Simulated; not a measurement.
# SY, BLYP: a self-consistent calculation at fixed positions

Program: an electronic-structure code (development build), plane waves with its own PAW datasets. The cell is a known structure type with other elements put in, at an estimated volume. It was generated, and needn't be a real material.

## Input

Lengths are in Å, energies in eV and positions fractional. Keys for the starting density, mixing and convergence are left out.

```yaml
crystal:
  lattice:
    - [0.0, 2.782452, 2.782452]
    - [2.782452, 0.0, 2.782452]
    - [2.782452, 2.782452, 0.0]
  atoms:
    - { symbol: S, position: [0.5, 0.5, 0.5] }
    - { symbol: "Y", position: [0.0, 0.0, 0.0] }
kpoints:
  mp_grid: { grid: [6, 6, 6], shift: [0.0, 0.0, 0.0] }
magnetization:
  spin_polarized: false
scf:
  occupations: { method: cold, width: 0.1295 }
  lower_state_search: "off"
hamiltonian:
  pseudopotentials: { kind: paw }
  xc: blyp
basis:
  ecutwfc: 420
```

## Result

- Free energy: -4771.8831 eV per cell, -2385.9416 eV per atom (its zero depends on the PAW datasets)
- Energy extrapolated to zero smearing: -4771.8828 eV per cell
- Valence electrons: 17
- k-points at the start of the run: 16
- Spin: not polarised

Electrons near each atom are the smooth valence density's integral over a sphere (radii in Å: S 1.32, Y 1.40). The spheres may overlap, only waves up to 11 Å⁻¹ are summed, and the values aren't ionic charges.

| Atom | Electrons |
|---|---|
| S 1 | 5.54 |
| Y 2 | 8.96 |

Long-wave Fourier components of the smooth valence density, as its integral over the cell times exp(-iG·r), in electrons:

| h k l | d, Å | Re | Im |
|---|---|---|---|
| 0 0 1 | 3.213 | 2.67 | 0.00 |
| 0 1 0 | 3.213 | 2.67 | 0.00 |
| 1 0 0 | 3.213 | 2.67 | 0.00 |
| 1 1 1 | 3.213 | 2.67 | 0.00 |
| 0 1 1 | 2.783 | 7.15 | 0.00 |
| 1 0 1 | 2.783 | 7.15 | 0.00 |
| 1 1 0 | 2.783 | 7.15 | 0.00 |
| 0 1 -1 | 1.968 | 3.50 | 0.00 |
| 1 0 -1 | 1.968 | 3.50 | 0.00 |
| 1 1 2 | 1.968 | 3.50 | 0.00 |
| 1 2 1 | 1.968 | 3.50 | 0.00 |
| 1 -1 0 | 1.968 | 3.50 | 0.00 |
| 2 1 1 | 1.968 | 3.50 | 0.00 |
| 0 1 2 | 1.678 | 1.66 | 0.00 |

This state isn't known to be the ground state.
